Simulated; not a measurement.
# P2Na6, r2SCAN: a self-consistent calculation at fixed positions

Program: an electronic-structure code (development build), plane waves with its own PAW datasets. The cell matches entry 1010294 of the Crystallography Open Database, at 0.988 times its volume per atom.

## Input

Lengths are in Å, energies in eV and positions fractional. Keys for the starting density, mixing and convergence are left out.

```yaml
crystal:
  lattice:
    - [4.95948536, 0.0, 0.0]
    - [-2.47974268, 4.29504379, 0.0]
    - [0.0, 0.0, 8.76076159]
  atoms:
    - { symbol: P, position: [0.3333, 0.6667, 0.25] }
    - { symbol: P, position: [0.6666, 0.3333, 0.75] }
    - { symbol: Na, position: [0.0, 0.0, 0.25] }
    - { symbol: Na, position: [0.0, 0.0, 0.75] }
    - { symbol: Na, position: [0.3333, 0.6667, 0.583] }
    - { symbol: Na, position: [0.6666, 0.3333, 0.083] }
    - { symbol: Na, position: [0.3333, 0.6667, 0.917] }
    - { symbol: Na, position: [0.6667, 0.3334, 0.417] }
kpoints:
  mp_grid: { grid: [4, 4, 2], shift: [0.0, 0.0, 0.0] }
magnetization:
  spin_polarized: false
scf:
  occupations: { method: fermi_dirac }
  lower_state_search: "off"
hamiltonian:
  pseudopotentials: { kind: paw }
  xc: r2scan
basis:
  ecutwfc: 500
```

## Result

- Free energy: -10453.7362 eV per cell, -1306.7170 eV per atom (its zero depends on the PAW datasets)
- Energy extrapolated to zero smearing: -10453.7353 eV per cell
- Valence electrons: 64
- k-points at the start of the run: 20
- Spin: not polarised

Electrons near each atom are the smooth valence density's integral over a sphere (radii in Å: P 1.39, Na 1.40). The spheres may overlap, only waves up to 11 Å⁻¹ are summed, and the values aren't ionic charges.

| Atom | Electrons |
|---|---|
| P 1 | 4.34 |
| P 2 | 4.34 |
| Na 3 | 8.33 |
| Na 4 | 8.33 |
| Na 5 | 8.27 |
| Na 6 | 8.27 |
| Na 7 | 8.27 |
| Na 8 | 8.27 |

Long-wave Fourier components of the smooth valence density, as its integral over the cell times exp(-iG·r), in electrons:

| h k l | d, Å | Re | Im |
|---|---|---|---|
| 0 0 2 | 4.380 | -6.82 | 0.00 |
| 0 1 0 | 4.295 | -3.40 | 0.00 |
| 1 0 0 | 4.295 | -3.41 | 0.00 |
| 1 -1 0 | 4.295 | -3.41 | -0.01 |
| 0 1 1 | 3.857 | -7.48 | 0.00 |
| 0 1 -1 | 3.857 | 7.49 | 0.00 |
| 1 0 1 | 3.857 | 7.48 | 0.00 |
| 1 0 -1 | 3.857 | -7.49 | 0.00 |
| 1 -1 1 | 3.857 | -7.48 | 0.00 |
| 1 -1 -1 | 3.857 | 7.48 | 0.00 |
| 0 1 2 | 3.067 | -18.4 | 0.00 |
| 0 1 -2 | 3.067 | -18.4 | 0.00 |
| 1 0 2 | 3.067 | -18.4 | 0.00 |
| 1 0 -2 | 3.067 | -18.4 | 0.00 |

This state isn't known to be the ground state.
